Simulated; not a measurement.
# PrB6, PBE: a self-consistent calculation at fixed positions

Program: an electronic-structure code (development build), plane waves with its own PAW datasets. The cell is strained, with displaced atoms. It was generated, and needn't be a real material.

## Input

Lengths are in Å, energies in eV and positions fractional. Keys for the starting density, mixing and convergence are left out.

```yaml
crystal:
  lattice:
    - [4.125028, 0.019639, -0.034739]
    - [0.019639, 4.12723, 0.000595]
    - [-0.034739, 0.000595, 4.077872]
  atoms:
    - { symbol: Pr, position: [0.980763, 0.004822, 0.998653] }
    - { symbol: B, position: [0.489068, 0.507968, 0.204618] }
    - { symbol: B, position: [0.490439, 0.496503, 0.778171] }
    - { symbol: B, position: [0.227275, 0.511184, 0.504261] }
    - { symbol: B, position: [0.796987, 0.502499, 0.499427] }
    - { symbol: B, position: [0.489851, 0.202723, 0.494701] }
    - { symbol: B, position: [0.508882, 0.790544, 0.487181] }
kpoints:
  mp_grid: { grid: [5, 4, 5], shift: [0.0, 0.5, 0.5] }
magnetization:
  spin_polarized: false
scf:
  occupations: { method: fermi_dirac }
  lower_state_search: "off"
hamiltonian:
  pseudopotentials: { kind: paw }
  xc: pbe
basis:
  ecutwfc: 420
```

## Result

- Free energy: -7872.3718 eV per cell, -1124.6245 eV per atom (its zero depends on the PAW datasets)
- Energy extrapolated to zero smearing: -7872.1659 eV per cell
- Valence electrons: 31
- k-points at the start of the run: 50
- Spin: not polarised

Electrons near each atom are the smooth valence density's integral over a sphere (radii in Å: Pr 1.40, B 1.15). The spheres may overlap, only waves up to 11 Å⁻¹ are summed, and the values aren't ionic charges.

| Atom | Electrons |
|---|---|
| Pr 1 | 10.38 |
| B 2 | 3.76 |
| B 3 | 3.88 |
| B 4 | 3.97 |
| B 5 | 3.59 |
| B 6 | 3.69 |
| B 7 | 3.86 |

Long-wave Fourier components of the smooth valence density, as its integral over the cell times exp(-iG·r), in electrons:

| h k l | d, Å | Re | Im |
|---|---|---|---|
| 0 1 0 | 4.127 | 0.93 | 0.02 |
| 1 0 0 | 4.124 | 0.66 | 0.62 |
| 0 0 1 | 4.077 | 0.76 | -0.06 |
| 1 1 0 | 2.931 | 6.74 | 0.71 |
| 1 0 -1 | 2.925 | 6.85 | 0.53 |
| 1 -1 0 | 2.904 | 6.75 | 1.12 |
| 0 1 1 | 2.901 | 6.84 | -0.39 |
| 0 1 -1 | 2.900 | 6.52 | -0.21 |
| 1 0 1 | 2.875 | 6.72 | 0.84 |
| 1 1 -1 | 2.393 | 5.39 | 0.21 |
| 1 -1 -1 | 2.379 | 4.92 | 0.44 |
| 1 1 1 | 2.367 | 4.94 | 0.40 |
| 1 -1 1 | 2.352 | 4.94 | 0.60 |
| 0 2 0 | 2.063 | 4.12 | -0.37 |

This state isn't known to be the ground state.
